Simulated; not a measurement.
# O6Ti2Ga2, r2SCAN: a self-consistent calculation at fixed positions

Program: an electronic-structure code (development build), plane waves with its own PAW datasets. The cell is a known structure type with other elements put in, at an estimated volume. It was generated, and needn't be a real material.

## Input

Lengths are in Å, energies in eV and positions fractional. Keys for the starting density, mixing and convergence are left out.

```yaml
crystal:
  lattice:
    - [2.47756, -4.759352, 0.0]
    - [0.0, 3.024543, -4.431918]
    - [5.810098, 0.0, 0.0]
  atoms:
    - { symbol: O, position: [0.823, 0.779, 0.735] }
    - { symbol: O, position: [0.486, 0.044, 0.735] }
    - { symbol: O, position: [0.221, 0.442, 0.735] }
    - { symbol: O, position: [0.177, 0.221, 0.265] }
    - { symbol: O, position: [0.514, 0.956, 0.265] }
    - { symbol: O, position: [0.779, 0.558, 0.265] }
    - { symbol: Ti, position: [0.707, 0.8535, 0.4395] }
    - { symbol: Ti, position: [0.293, 0.1465, 0.5605] }
    - { symbol: Ga, position: [0.2902, 0.6451, 0.0647] }
    - { symbol: Ga, position: [0.7098, 0.3549, 0.9353] }
kpoints:
  mp_grid: { grid: [5, 4, 4], shift: [0.5, 0.0, 0.0] }
magnetization:
  spin_polarized: true
  magnetic_field: -12.94
scf:
  occupations: { method: fermi_dirac }
hamiltonian:
  pseudopotentials: { kind: paw }
  xc: r2scan
basis:
  ecutwfc: 500
```

## Result

- Free energy: -16008.4901 eV per cell, -1600.8490 eV per atom (its zero depends on the PAW datasets)
- Energy extrapolated to zero smearing: -16008.4413 eV per cell
- Valence electrons: 86
- k-points at the start of the run: 42
- Spin: collinear, with every site's spin moment under 0.01 μB

Electrons near each atom are the smooth valence density's integral over a sphere (radii in Å: O 0.95, Ti 1.40, Ga 1.40). The spheres may overlap, only waves up to 11 Å⁻¹ are summed, and the values aren't ionic charges.

| Atom | Electrons |
|---|---|
| O 1 | 5.67 |
| O 2 | 5.67 |
| O 3 | 5.67 |
| O 4 | 5.67 |
| O 5 | 5.67 |
| O 6 | 5.67 |
| Ti 7 | 11.20 |
| Ti 8 | 11.20 |
| Ga 9 | 11.78 |
| Ga 10 | 11.78 |

Long-wave Fourier components of the smooth valence density, as its integral over the cell times exp(-iG·r), in electrons:

| h k l | d, Å | Re | Im |
|---|---|---|---|
| 0 0 1 | 4.915 | -0.62 | 0.00 |
| 1 -1 0 | 4.432 | 0.23 | 0.00 |
| 0 1 0 | 4.432 | 0.23 | 0.00 |
| 1 0 1 | 4.432 | 0.23 | 0.00 |
| 1 0 0 | 3.931 | -13.4 | 0.00 |
| 0 1 1 | 3.931 | -13.4 | 0.00 |
| 1 -1 1 | 3.931 | -13.4 | 0.00 |
| 0 1 -1 | 2.888 | -24.4 | 0.00 |
| 1 -1 -1 | 2.888 | -24.4 | 0.00 |
| 1 0 2 | 2.888 | -24.4 | 0.00 |
| 1 1 1 | 2.683 | 18.2 | 0.00 |
| 1 -2 0 | 2.683 | 18.2 | 0.00 |
| 2 -1 1 | 2.683 | 18.2 | 0.00 |
| 1 0 -1 | 2.490 | 0.06 | 0.00 |

This state isn't known to be the ground state.
